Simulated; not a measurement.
# B2Ru3La, r2SCAN: a self-consistent calculation at fixed positions

Program: an electronic-structure code (development build), plane waves with its own PAW datasets. The cell is strained, with displaced atoms. It was generated, and needn't be a real material.

## Input

Lengths are in Å, energies in eV and positions fractional. Keys for the starting density, mixing and convergence are left out.

```yaml
crystal:
  lattice:
    - [2.817643, 4.902915, 0.04545]
    - [-2.727703, 4.850988, -0.15228]
    - [0.106044, -0.033079, 3.128508]
  atoms:
    - { symbol: B, position: [0.332364, 0.315978, 0.987035] }
    - { symbol: B, position: [0.673873, 0.666584, 0.053341] }
    - { symbol: Ru, position: [0.523966, 0.516426, 0.546375] }
    - { symbol: Ru, position: [0.459698, 0.997058, 0.518671] }
    - { symbol: Ru, position: [0.982223, 0.501536, 0.452907] }
    - { symbol: La, position: [0.995293, 0.031332, 0.005359] }
kpoints:
  mp_grid: { grid: [4, 4, 6], shift: [0.5, 0.0, 0.0] }
magnetization:
  spin_polarized: false
scf:
  occupations: { method: fermi_dirac }
  lower_state_search: "off"
hamiltonian:
  pseudopotentials: { kind: paw }
  xc: r2scan
basis:
  ecutwfc: 500
```

## Result

- Free energy: -24251.2208 eV per cell, -4041.8701 eV per atom (its zero depends on the PAW datasets)
- Energy extrapolated to zero smearing: -24251.1693 eV per cell
- Valence electrons: 65
- k-points at the start of the run: 48
- Spin: not polarised

Electrons near each atom are the smooth valence density's integral over a sphere (radii in Å: B 1.15, Ru 1.40, La 1.40). The spheres may overlap, only waves up to 11 Å⁻¹ are summed, and the values aren't ionic charges.

| Atom | Electrons |
|---|---|
| B 1 | 2.89 |
| B 2 | 3.31 |
| Ru 3 | 15.48 |
| Ru 4 | 15.59 |
| Ru 5 | 15.55 |
| La 6 | 8.41 |

Long-wave Fourier components of the smooth valence density, as the integral over the cell of the density times exp(-iG·r), in electrons:

| h k l | d, Å | Re | Im |
|---|---|---|---|
| 1 1 0 | 4.875 | -8.38 | -9.49 |
| 1 0 0 | 4.855 | -7.49 | 0.42 |
| 0 1 0 | 4.773 | -7.94 | 0.19 |
| 0 0 1 | 3.122 | -22.0 | 0.57 |
| 2 1 0 | 2.827 | -3.57 | 5.77 |
| 1 2 0 | 2.779 | -2.68 | 0.45 |
| 1 -1 0 | 2.767 | -3.09 | -3.03 |
| 0 1 -1 | 2.703 | 10.0 | -3.00 |
| 1 0 1 | 2.688 | 11.1 | -5.93 |
| 1 1 -1 | 2.656 | 10.1 | 0.70 |
| 1 1 1 | 2.603 | 10.2 | 8.48 |
| 1 0 -1 | 2.568 | 9.28 | 5.76 |
| 0 1 1 | 2.532 | 9.41 | -0.55 |
| 2 2 0 | 2.438 | 22.6 | 0.81 |

This state isn't known to be the ground state.
